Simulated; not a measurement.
# Bi2Cu4O4, a composed functional: a self-consistent calculation at fixed positions

Program: an electronic-structure code (development build), plane waves with its own PAW datasets. The cell is a known structure type with other elements put in, then strained and with its atoms displaced. It was generated, and needn't be a real material.

## Input

Lengths are in Å, energies in eV and positions fractional. Keys for the starting density, mixing and convergence are left out.

```yaml
crystal:
  lattice:
    - [0.007637, 5.904102, 0.041632]
    - [5.595703, 0.006972, 0.025442]
    - [2.781031, 2.924705, -4.427955]
  atoms:
    - { symbol: Bi, position: [0.345134, 0.11326, 0.8019] }
    - { symbol: Bi, position: [0.656981, 0.900593, 0.196343] }
    - { symbol: Cu, position: [0.513164, 0.471185, 0.016658] }
    - { symbol: Cu, position: [0.028693, 0.47627, 0.982409] }
    - { symbol: O, position: [0.837937, 0.331842, 0.403285] }
    - { symbol: O, position: [0.317285, 0.32528, 0.366812] }
    - { symbol: O, position: [0.124723, 0.675158, 0.636429] }
    - { symbol: O, position: [0.712259, 0.657801, 0.657126] }
    - { symbol: Cu, position: [0.98988, 0.018722, 0.516249] }
    - { symbol: Cu, position: [0.04016, 0.484011, 0.504583] }
kpoints:
  mp_grid: { grid: [2, 2, 3], shift: [0, 0, 0] }
magnetization:
  spin_polarized: false
scf:
  occupations: { method: fermi_dirac }
hamiltonian:
  pseudopotentials: { kind: paw }
  xc:
    exchange: pbe
    correlation: pbe
    exx: [{ coeff: 0.323, omega: 0.534 }, { coeff: 0.052 }]
basis:
  ecutwfc: 420
```

## Result

The hybrid ran on the mesh above. Its free energy and density were then corrected to a 4×4×4 mesh, by adding the change that a PBE run showed between the two meshes.

- Free energy: -53554.4299 eV per cell, -5355.4430 eV per atom (its zero depends on the PAW datasets)
- Valence electrons: 130
- k-points at the start of the run: 8
- Spin: not polarised

Electrons near each atom are the smooth valence density's integral over a sphere (radii in Å: Bi 1.40, Cu 1.40, O 0.95). The spheres may overlap, only waves up to 11 Å⁻¹ are summed, and the values aren't ionic charges.

| Atom | Electrons |
|---|---|
| Bi 1 | 12.59 |
| Bi 2 | 12.56 |
| Cu 3 | 20.73 |
| Cu 4 | 19.69 |
| O 5 | 5.67 |
| O 6 | 5.92 |
| O 7 | 5.89 |
| O 8 | 5.78 |
| Cu 9 | 18.82 |
| Cu 10 | 19.52 |

Long-wave Fourier components of the smooth valence density, as its integral over the cell times exp(-iG·r), in electrons:

| h k l | d, Å | Re | Im |
|---|---|---|---|
| 1 0 0 | 4.955 | 23.7 | -3.52 |
| 1 0 1 | 4.892 | -24.5 | 8.27 |
| 0 1 0 | 4.760 | -26.2 | -10.1 |
| 0 1 1 | 4.721 | -20.6 | -1.03 |
| 0 0 1 | 4.461 | -7.36 | 3.81 |
| 1 1 1 | 4.066 | 0.37 | -2.63 |
| 1 -1 0 | 4.056 | 2.60 | 6.74 |
| 1 1 0 | 3.030 | -17.2 | 4.60 |
| 1 -1 -1 | 3.006 | -14.8 | -3.37 |
| 1 -1 1 | 2.997 | 17.1 | -6.96 |
| 1 1 2 | 2.981 | 18.0 | -6.01 |
| 2 0 1 | 2.952 | 1.39 | -1.75 |
| 0 2 1 | 2.798 | 30.2 | 9.19 |
| 1 0 -1 | 2.671 | -41.0 | -5.48 |

This state isn't known to be the ground state.
